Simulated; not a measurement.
# Y4Pd4Pb2, PBE: a self-consistent calculation at fixed positions

Program: an electronic-structure code (development build), plane waves with its own PAW datasets. The cell is strained, with displaced atoms. It was generated, and needn't be a real material.

## Input

Lengths are in Å, energies in eV and positions fractional. Keys for the starting density, mixing and convergence are left out.

```yaml
crystal:
  lattice:
    - [7.994859, 0.071697, 0.029399]
    - [0.071697, 7.975363, -0.015721]
    - [0.013995, -0.007484, 3.825754]
  atoms:
    - { symbol: "Y", position: [0.148749, 0.686316, 0.526716] }
    - { symbol: "Y", position: [0.355791, 0.156088, 0.530148] }
    - { symbol: "Y", position: [0.834066, 0.329644, 0.545004] }
    - { symbol: "Y", position: [0.667814, 0.820183, 0.490257] }
    - { symbol: Pd, position: [0.393829, 0.871339, 0.041039] }
    - { symbol: Pd, position: [0.103704, 0.379793, 0.979645] }
    - { symbol: Pd, position: [0.621311, 0.140994, 0.986643] }
    - { symbol: Pd, position: [0.871271, 0.61871, 0.039981] }
    - { symbol: Pb, position: [0.990982, 0.997679, 0.965237] }
    - { symbol: Pb, position: [0.482023, 0.506748, 0.095328] }
kpoints:
  mp_grid: { grid: [3, 3, 5], shift: [0.0, 0.5, 0.5] }
magnetization:
  spin_polarized: false
scf:
  occupations: { method: fermi_dirac }
  lower_state_search: "off"
hamiltonian:
  pseudopotentials: { kind: paw }
  xc: pbe
basis:
  ecutwfc: 420
```

## Result

- Free energy: -67106.7181 eV per cell, -6710.6718 eV per atom (its zero depends on the PAW datasets)
- Energy extrapolated to zero smearing: -67106.6348 eV per cell
- Valence electrons: 144
- k-points at the start of the run: 23
- Spin: not polarised

Electrons near each atom are the smooth valence density's integral over a sphere (radii in Å: Y 1.40, Pd 1.40, Pb 1.40). The spheres may overlap, only waves up to 11 Å⁻¹ are summed, and the values aren't ionic charges.

| Atom | Electrons |
|---|---|
| Y 1 | 8.79 |
| Y 2 | 8.82 |
| Y 3 | 8.85 |
| Y 4 | 8.83 |
| Pd 5 | 17.31 |
| Pd 6 | 17.29 |
| Pd 7 | 17.32 |
| Pd 8 | 17.35 |
| Pb 9 | 12.04 |
| Pb 10 | 12.03 |

Long-wave Fourier components of the smooth valence density, as its integral over the cell times exp(-iG·r), in electrons:

| h k l | d, Å | Re | Im |
|---|---|---|---|
| 1 0 0 | 7.994 | -0.46 | 3.86 |
| 0 1 0 | 7.974 | -1.25 | 0.86 |
| 1 1 0 | 5.697 | -17.3 | -0.97 |
| 1 -1 0 | 5.596 | -20.7 | -0.57 |
| 2 0 0 | 3.997 | 15.4 | 3.52 |
| 0 2 0 | 3.987 | 2.24 | -0.40 |
| 0 0 1 | 3.826 | 44.6 | -3.41 |
| 2 1 0 | 3.599 | -16.5 | -1.31 |
| 1 2 0 | 3.594 | 20.5 | -0.13 |
| 2 -1 0 | 3.548 | 17.7 | 1.14 |
| 1 -2 0 | 3.543 | -14.6 | -5.24 |
| 1 0 1 | 3.461 | 1.68 | 9.83 |
| 0 1 -1 | 3.455 | -9.81 | -7.28 |
| 0 1 1 | 3.444 | 7.37 | 3.79 |

This state isn't known to be the ground state.
